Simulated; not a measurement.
# Na2Lu4Sb2, LDA with spin-orbit coupling: a self-consistent calculation at fixed positions

Program: an electronic-structure code (development build), plane waves with its own PAW datasets. The cell is a known structure type with other elements put in, at an estimated volume. It was generated, and needn't be a real material.

## Input

Lengths are in Å, energies in eV and positions fractional. Keys for the starting density, mixing and convergence are left out.

```yaml
crystal:
  lattice:
    - [6.014623, 0.0, 0.0]
    - [-0.007348, 6.011527, 0.0]
    - [-2.807388, -2.813075, 5.825216]
  atoms:
    - { symbol: Na, position: [0.3684, 0.6338, 0.7495] }
    - { symbol: Na, position: [0.6316, 0.3662, 0.2505] }
    - { symbol: Lu, position: [0.3091, 0.1319, 0.7399] }
    - { symbol: Lu, position: [0.6909, 0.8681, 0.2601] }
    - { symbol: Sb, position: [0.10271, 0.89721, 0.25] }
    - { symbol: Sb, position: [0.89729, 0.10279, 0.75] }
    - { symbol: Lu, position: [0.1319, 0.3093, 0.2406] }
    - { symbol: Lu, position: [0.8681, 0.6907, 0.7594] }
kpoints:
  mp_grid: { grid: [4, 4, 3], shift: [0.5, 0.5, 0.0] }
magnetization:
  noncollinear: true
  spin_orbit: true
scf:
  occupations: { method: fermi_dirac }
hamiltonian:
  pseudopotentials: { kind: paw_fr }
  xc: lda
basis:
  ecutwfc: 420
```

## Result

- Free energy: -73643.6948 eV per cell, -9205.4618 eV per atom (its zero depends on the PAW datasets)
- Energy extrapolated to zero smearing: -73643.5913 eV per cell
- Valence electrons: 148
- k-points at the start of the run: 24
- Spin: spinor wavefunctions, with every site's spin moment under 0.01 μB

Electrons near each atom are the smooth valence density's integral over a sphere (radii in Å: Na 1.40, Lu 1.40, Sb 1.40). The spheres may overlap, only waves up to 11 Å⁻¹ are summed, and the values aren't ionic charges.

| Atom | Electrons |
|---|---|
| Na 1 | 8.55 |
| Na 2 | 8.55 |
| Lu 3 | 23.02 |
| Lu 4 | 23.02 |
| Sb 5 | 13.61 |
| Sb 6 | 13.61 |
| Lu 7 | 23.03 |
| Lu 8 | 23.03 |

Long-wave Fourier components of the smooth valence density, as its integral over the cell times exp(-iG·r), in electrons:

| h k l | d, Å | Re | Im |
|---|---|---|---|
| 0 0 1 | 5.825 | -0.25 | 0.00 |
| 1 0 0 | 5.417 | 22.9 | 0.00 |
| 0 1 0 | 5.413 | 23.0 | 0.00 |
| 1 0 -1 | 5.270 | -2.39 | 0.00 |
| 0 1 -1 | 5.269 | 2.54 | 0.00 |
| 1 -1 0 | 4.255 | 40.7 | 0.00 |
| 1 1 -1 | 4.245 | -0.14 | 0.00 |
| 1 1 0 | 3.510 | -35.2 | 0.00 |
| 1 -1 1 | 3.436 | 32.9 | 0.00 |
| 1 -1 -1 | 3.435 | -33.1 | 0.00 |
| 1 1 -2 | 3.356 | 37.1 | 0.00 |
| 1 0 1 | 3.313 | 7.88 | 0.00 |
| 0 1 1 | 3.312 | -7.99 | 0.00 |
| 0 1 -2 | 3.213 | -9.87 | 0.00 |

This state isn't known to be the ground state.
